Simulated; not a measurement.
# Cl6HfAu4, BLYP: a self-consistent calculation at fixed positions

Program: an electronic-structure code (development build), plane waves with its own PAW datasets. The cell is a known structure type with other elements put in, at an estimated volume. It was generated, and needn't be a real material.

## Input

Lengths are in Å, energies in eV and positions fractional. Keys for the starting density, mixing and convergence are left out.

```yaml
crystal:
  lattice:
    - [6.281797, 0.0, 0.0]
    - [0.580732, 6.307968, 0.0]
    - [1.803161, 1.864728, 6.829239]
  atoms:
    - { symbol: Cl, position: [0.1227, 0.6477, 0.1084] }
    - { symbol: Cl, position: [0.8773, 0.3523, 0.8916] }
    - { symbol: Hf, position: [0.0, 0.0, 0.0] }
    - { symbol: Cl, position: [0.2157, 0.0229, 0.6954] }
    - { symbol: Cl, position: [0.7843, 0.9771, 0.3046] }
    - { symbol: Cl, position: [0.27, 0.127, 0.0884] }
    - { symbol: Cl, position: [0.73, 0.873, 0.9116] }
    - { symbol: Au, position: [0.50408, 0.4202, 0.28775] }
    - { symbol: Au, position: [0.49592, 0.5798, 0.71225] }
    - { symbol: Au, position: [0.27738, 0.68076, 0.45809] }
    - { symbol: Au, position: [0.72262, 0.31924, 0.54191] }
kpoints:
  mp_grid: { grid: [3, 3, 3], shift: [0.5, 0.0, 0.5] }
magnetization:
  spin_polarized: false
scf:
  occupations: { method: fermi_dirac }
  lower_state_search: "off"
hamiltonian:
  pseudopotentials: { kind: paw }
  xc: blyp
basis:
  ecutwfc: 420
```

## Result

- Free energy: -74961.4779 eV per cell, -6814.6798 eV per atom (its zero depends on the PAW datasets)
- Energy extrapolated to zero smearing: -74961.4768 eV per cell
- Valence electrons: 144
- k-points at the start of the run: 14
- Spin: not polarised

Electrons near each atom are the smooth valence density's integral over a sphere (radii in Å: Cl 1.28, Hf 1.40, Au 1.40). The spheres may overlap, only waves up to 11 Å⁻¹ are summed, and the values aren't ionic charges.

| Atom | Electrons |
|---|---|
| Cl 1 | 6.32 |
| Cl 2 | 6.32 |
| Hf 3 | 24.77 |
| Cl 4 | 6.32 |
| Cl 5 | 6.32 |
| Cl 6 | 6.36 |
| Cl 7 | 6.36 |
| Au 8 | 17.78 |
| Au 9 | 17.78 |
| Au 10 | 17.78 |
| Au 11 | 17.78 |

Long-wave Fourier components of the smooth valence density, as its integral over the cell times exp(-iG·r), in electrons:

| h k l | d, Å | Re | Im |
|---|---|---|---|
| 0 0 1 | 6.829 | -1.68 | 0.00 |
| 1 0 0 | 6.085 | -6.52 | 0.00 |
| 0 1 0 | 6.085 | -7.31 | 0.00 |
| 0 1 1 | 5.287 | 35.3 | 0.00 |
| 1 0 1 | 5.177 | 31.4 | 0.00 |
| 1 1 1 | 4.460 | 8.54 | 0.00 |
| 1 1 0 | 4.358 | 69.8 | 0.00 |
| 1 -1 0 | 4.250 | 22.0 | 0.00 |
| 1 0 -1 | 4.097 | 42.9 | 0.00 |
| 0 1 -1 | 4.045 | 40.2 | 0.00 |
| 1 -1 -1 | 3.645 | 37.8 | 0.00 |
| 1 -1 1 | 3.573 | 25.8 | 0.00 |
| 0 0 2 | 3.415 | 17.2 | 0.00 |
| 0 1 2 | 3.382 | 18.9 | 0.00 |

This state isn't known to be the ground state.
